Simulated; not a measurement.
# Os3Tb3Ir9, r2SCAN: a self-consistent calculation at fixed positions

Program: an electronic-structure code (development build), plane waves with its own PAW datasets. The cell is a known structure type with other elements put in, at an estimated volume. It was generated, and needn't be a real material.

## Input

Lengths are in Å, energies in eV and positions fractional. Keys for the starting density, mixing and convergence are left out.

```yaml
crystal:
  lattice:
    - [6.199773, 0.0, 0.0]
    - [0.0, 6.199773, 0.0]
    - [0.0, 0.0, 6.199773]
  atoms:
    - { symbol: Os, position: [0.0, 0.5, 0.5] }
    - { symbol: Os, position: [0.5, 0.0, 0.5] }
    - { symbol: Os, position: [0.5, 0.5, 0.0] }
    - { symbol: Tb, position: [0.5, 0.0, 0.0] }
    - { symbol: Tb, position: [0.0, 0.5, 0.0] }
    - { symbol: Tb, position: [0.0, 0.0, 0.5] }
    - { symbol: Ir, position: [0.0, 0.0, 0.0] }
    - { symbol: Ir, position: [0.29015, 0.29015, 0.29015] }
    - { symbol: Ir, position: [0.70985, 0.29015, 0.29015] }
    - { symbol: Ir, position: [0.70985, 0.70985, 0.29015] }
    - { symbol: Ir, position: [0.29015, 0.70985, 0.29015] }
    - { symbol: Ir, position: [0.29015, 0.70985, 0.70985] }
    - { symbol: Ir, position: [0.70985, 0.70985, 0.70985] }
    - { symbol: Ir, position: [0.70985, 0.29015, 0.70985] }
    - { symbol: Ir, position: [0.29015, 0.29015, 0.70985] }
kpoints:
  mp_grid: { grid: [3, 3, 3], shift: [0.5, 0.5, 0.5] }
magnetization:
  spin_polarized: false
scf:
  occupations: { method: fermi_dirac }
hamiltonian:
  pseudopotentials: { kind: paw }
  xc: r2scan
basis:
  ecutwfc: 500
```

## Result

- Free energy: -171583.9027 eV per cell, -11438.9268 eV per atom (its zero depends on the PAW datasets)
- Energy extrapolated to zero smearing: -171583.6137 eV per cell
- Valence electrons: 258
- k-points at the start of the run: 14 (the crystal's symmetry wasn't imposed)
- Spin: not polarised

Electrons near each atom are the smooth valence density's integral over a sphere (radii in Å: Os 1.40, Tb 1.40, Ir 1.40). The spheres may overlap, only waves up to 11 Å⁻¹ are summed, and the values aren't ionic charges.

| Atom | Electrons |
|---|---|
| Os 1 | 15.35 |
| Os 2 | 15.35 |
| Os 3 | 15.35 |
| Tb 4 | 17.17 |
| Tb 5 | 17.17 |
| Tb 6 | 17.17 |
| Ir 7 | 15.70 |
| Ir 8 | 16.37 |
| Ir 9 | 16.37 |
| Ir 10 | 16.37 |
| Ir 11 | 16.37 |
| Ir 12 | 16.37 |
| Ir 13 | 16.37 |
| Ir 14 | 16.37 |
| Ir 15 | 16.37 |

Long-wave Fourier components of the smooth valence density, as its integral over the cell times exp(-iG·r), in electrons:

| h k l | d, Å | Re | Im |
|---|---|---|---|
| 0 0 1 | 6.200 | -12.1 | 0.00 |
| 0 1 0 | 6.200 | -12.1 | 0.00 |
| 1 0 0 | 6.200 | -12.1 | 0.00 |
| 0 1 1 | 4.384 | -7.14 | 0.00 |
| 0 1 -1 | 4.384 | -7.14 | 0.00 |
| 1 0 1 | 4.384 | -7.14 | 0.00 |
| 1 0 -1 | 4.384 | -7.14 | 0.00 |
| 1 1 0 | 4.384 | -7.14 | 0.00 |
| 1 -1 0 | 4.384 | -7.14 | 0.00 |
| 1 1 1 | 3.579 | 2.61 | 0.00 |
| 1 1 -1 | 3.579 | 2.61 | 0.00 |
| 1 -1 1 | 3.579 | 2.61 | 0.00 |
| 1 -1 -1 | 3.579 | 2.61 | 0.00 |
| 0 0 2 | 3.100 | 2.11 | 0.00 |

This state isn't known to be the ground state.
